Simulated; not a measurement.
# N4Ba2Zr, PBE: a self-consistent calculation at fixed positions

Program: an electronic-structure code (development build), plane waves with its own PAW datasets. The cell is a known structure type with other elements put in, at an estimated volume. It was generated, and needn't be a real material.

## Input

Lengths are in Å, energies in eV and positions fractional. Keys for the starting density, mixing and convergence are left out.

```yaml
crystal:
  lattice:
    - [0.0, 4.288373, 0.0]
    - [4.288373, 0.0, 0.0]
    - [2.144187, 2.144187, -6.92902]
  atoms:
    - { symbol: "N", position: [0.172, 0.172, 0.656] }
    - { symbol: "N", position: [0.828, 0.828, 0.344] }
    - { symbol: Ba, position: [0.3524, 0.3524, 0.2952] }
    - { symbol: Ba, position: [0.6476, 0.6476, 0.7048] }
    - { symbol: Zr, position: [0.0, 0.0, 0.0] }
    - { symbol: "N", position: [0.5, 0.0, 0.0] }
    - { symbol: "N", position: [0.0, 0.5, 0.0] }
kpoints:
  mp_grid: { grid: [5, 5, 3], shift: [0.0, 0.0, 0.0] }
magnetization:
  spin_polarized: false
scf:
  occupations: { method: fermi_dirac }
  lower_state_search: "off"
hamiltonian:
  pseudopotentials: { kind: paw }
  xc: pbe
basis:
  ecutwfc: 420
```

## Result

- Free energy: -17620.1700 eV per cell, -2517.1671 eV per atom (its zero depends on the PAW datasets)
- Energy extrapolated to zero smearing: -17620.0322 eV per cell
- Valence electrons: 52
- k-points at the start of the run: 24
- Spin: not polarised

Electrons near each atom are the smooth valence density's integral over a sphere (radii in Å: N 1.02, Ba 1.40, Zr 1.40). The spheres may overlap, only waves up to 11 Å⁻¹ are summed, and the values aren't ionic charges.

| Atom | Electrons |
|---|---|
| N 1 | 4.52 |
| N 2 | 4.52 |
| Ba 3 | 7.43 |
| Ba 4 | 7.43 |
| Zr 5 | 10.34 |
| N 6 | 4.70 |
| N 7 | 4.70 |

Long-wave Fourier components of the smooth valence density, as its integral over the cell times exp(-iG·r), in electrons:

| h k l | d, Å | Re | Im |
|---|---|---|---|
| 0 0 1 | 6.929 | 9.96 | 0.00 |
| 0 1 0 | 4.097 | 5.26 | 0.00 |
| 0 1 1 | 4.097 | 5.26 | 0.00 |
| 1 0 0 | 4.097 | 5.26 | 0.00 |
| 1 0 1 | 4.097 | 5.26 | 0.00 |
| 0 0 2 | 3.465 | 4.17 | 0.00 |
| 1 0 -1 | 3.143 | 6.14 | 0.00 |
| 0 1 2 | 3.143 | 6.14 | 0.00 |
| 0 1 -1 | 3.143 | 6.14 | 0.00 |
| 1 0 2 | 3.143 | 6.14 | 0.00 |
| 1 1 1 | 3.032 | 13.0 | 0.00 |
| 1 -1 0 | 3.032 | 13.0 | 0.00 |
| 1 1 0 | 2.778 | -6.24 | 0.00 |
| 1 1 2 | 2.778 | -6.24 | 0.00 |

This state isn't known to be the ground state.
